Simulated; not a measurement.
# P2Sr2Ag2, a composed functional: a self-consistent calculation at fixed positions

Program: an electronic-structure code (development build), plane waves with its own PAW datasets. The cell matches entry 7209350 of the Crystallography Open Database, at 0.990 times its volume per atom.

## Input

Lengths are in Å, energies in eV and positions fractional. Keys for the starting density, mixing and convergence are left out.

```yaml
crystal:
  lattice:
    - [4.393776, 0.0, 0.0]
    - [-2.196888, 3.805126, 0.0]
    - [0.0, 0.0, 8.201583]
  atoms:
    - { symbol: P, position: [0.3333, 0.6667, 0.25] }
    - { symbol: P, position: [0.6666, 0.3333, 0.75] }
    - { symbol: Sr, position: [0.0, 0.0, 0.0] }
    - { symbol: Sr, position: [0.0, 0.0, 0.5] }
    - { symbol: Ag, position: [0.3333, 0.6667, 0.75] }
    - { symbol: Ag, position: [0.6666, 0.3333, 0.25] }
kpoints:
  mp_grid: { grid: [5, 5, 3], shift: [0.0, 0.0, 0.5] }
magnetization:
  spin_polarized: false
scf:
  occupations: { method: fermi_dirac }
  lower_state_search: "off"
hamiltonian:
  pseudopotentials: { kind: paw }
  xc: { exchange: rpw86, correlation: vwn5 }
basis:
  ecutwfc: 420
```

## Result

- Free energy: -24204.2831 eV per cell, -4034.0472 eV per atom (its zero depends on the PAW datasets)
- Energy extrapolated to zero smearing: -24204.2796 eV per cell
- Valence electrons: 68
- k-points at the start of the run: 18
- Spin: not polarised

Electrons near each atom are the smooth valence density's integral over a sphere (radii in Å: P 1.39, Sr 1.40, Ag 1.40). The spheres may overlap, only waves up to 11 Å⁻¹ are summed, and the values aren't ionic charges.

| Atom | Electrons |
|---|---|
| P 1 | 4.65 |
| P 2 | 4.65 |
| Sr 3 | 8.06 |
| Sr 4 | 8.06 |
| Ag 5 | 18.26 |
| Ag 6 | 18.26 |

Long-wave Fourier components of the smooth valence density, as its integral over the cell times exp(-iG·r), in electrons:

| h k l | d, Å | Re | Im |
|---|---|---|---|
| 0 0 2 | 4.101 | -23.8 | 0.00 |
| 0 1 0 | 3.805 | -5.69 | 0.00 |
| 1 0 0 | 3.805 | -5.70 | -0.01 |
| 1 -1 0 | 3.805 | -5.70 | -0.01 |
| 0 1 1 | 3.452 | -19.7 | 0.00 |
| 0 1 -1 | 3.452 | 19.7 | 0.00 |
| 1 0 1 | 3.452 | 19.7 | 0.01 |
| 1 0 -1 | 3.452 | -19.7 | -0.01 |
| 1 -1 1 | 3.452 | -19.7 | -0.01 |
| 1 -1 -1 | 3.452 | 19.7 | 0.01 |
| 0 1 2 | 2.789 | 22.0 | 0.00 |
| 0 1 -2 | 2.789 | 22.0 | 0.00 |
| 1 0 2 | 2.789 | 22.0 | 0.00 |
| 1 0 -2 | 2.789 | 22.0 | 0.00 |

This state isn't known to be the ground state.
